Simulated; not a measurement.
# P2Hf6, PBE: a self-consistent calculation at fixed positions

Program: an electronic-structure code (development build), plane waves with its own PAW datasets. The cell is a known structure type with other elements put in, then strained and with its atoms displaced. It was generated, and needn't be a real material.

## Input

Lengths are in Å, energies in eV and positions fractional. Keys for the starting density, mixing and convergence are left out.

```yaml
crystal:
  lattice:
    - [5.669473, 0.001622, 0.007727]
    - [0.001622, 5.677728, 0.000792]
    - [0.007727, 0.000792, 5.676066]
  atoms:
    - { symbol: P, position: [0.007856, 0.994704, 0.996103] }
    - { symbol: P, position: [0.498076, 0.500129, 0.489208] }
    - { symbol: Hf, position: [0.241667, 0.012213, 0.505256] }
    - { symbol: Hf, position: [0.494708, 0.737118, 0.000199] }
    - { symbol: Hf, position: [0.753688, 0.025666, 0.50754] }
    - { symbol: Hf, position: [0.497649, 0.240548, 0.99384] }
    - { symbol: Hf, position: [0.989997, 0.500363, 0.733828] }
    - { symbol: Hf, position: [0.006572, 0.510396, 0.248508] }
kpoints:
  mp_grid: { grid: [3, 3, 3], shift: [0.0, 0.5, 0.0] }
magnetization:
  spin_polarized: false
scf:
  occupations: { method: fermi_dirac }
  lower_state_search: "off"
hamiltonian:
  pseudopotentials: { kind: paw }
  xc: pbe
basis:
  ecutwfc: 420
```

## Result

- Free energy: -95840.0623 eV per cell, -11980.0078 eV per atom (its zero depends on the PAW datasets)
- Energy extrapolated to zero smearing: -95839.8927 eV per cell
- Valence electrons: 166
- k-points at the start of the run: 14
- Spin: not polarised

Electrons near each atom are the smooth valence density's integral over a sphere (radii in Å: P 1.39, Hf 1.40). The spheres may overlap, only waves up to 11 Å⁻¹ are summed, and the values aren't ionic charges.

| Atom | Electrons |
|---|---|
| P 1 | 4.24 |
| P 2 | 4.25 |
| Hf 3 | 23.90 |
| Hf 4 | 23.89 |
| Hf 5 | 23.91 |
| Hf 6 | 23.90 |
| Hf 7 | 23.91 |
| Hf 8 | 23.89 |

Long-wave Fourier components of the smooth valence density, as the integral over the cell of the density times exp(-iG·r), in electrons:

| h k l | d, Å | Re | Im |
|---|---|---|---|
| 0 1 0 | 5.678 | -0.81 | -3.80 |
| 0 0 1 | 5.676 | -2.09 | 2.43 |
| 1 0 0 | 5.670 | 1.68 | -0.82 |
| 1 0 1 | 4.017 | -40.9 | -1.80 |
| 0 1 1 | 4.015 | -31.0 | 6.93 |
| 0 1 -1 | 4.014 | -35.7 | 2.93 |
| 1 1 0 | 4.013 | -30.9 | 0.67 |
| 1 -1 0 | 4.011 | -35.2 | -2.06 |
| 1 0 -1 | 4.006 | -36.1 | -0.68 |
| 1 1 1 | 3.280 | 1.60 | 0.47 |
| 1 -1 1 | 3.278 | 3.14 | -0.10 |
| 1 1 -1 | 3.273 | -2.57 | 0.43 |
| 1 -1 -1 | 3.273 | 0.67 | 0.00 |
| 0 2 0 | 2.839 | 36.0 | -14.7 |

This state isn't known to be the ground state.
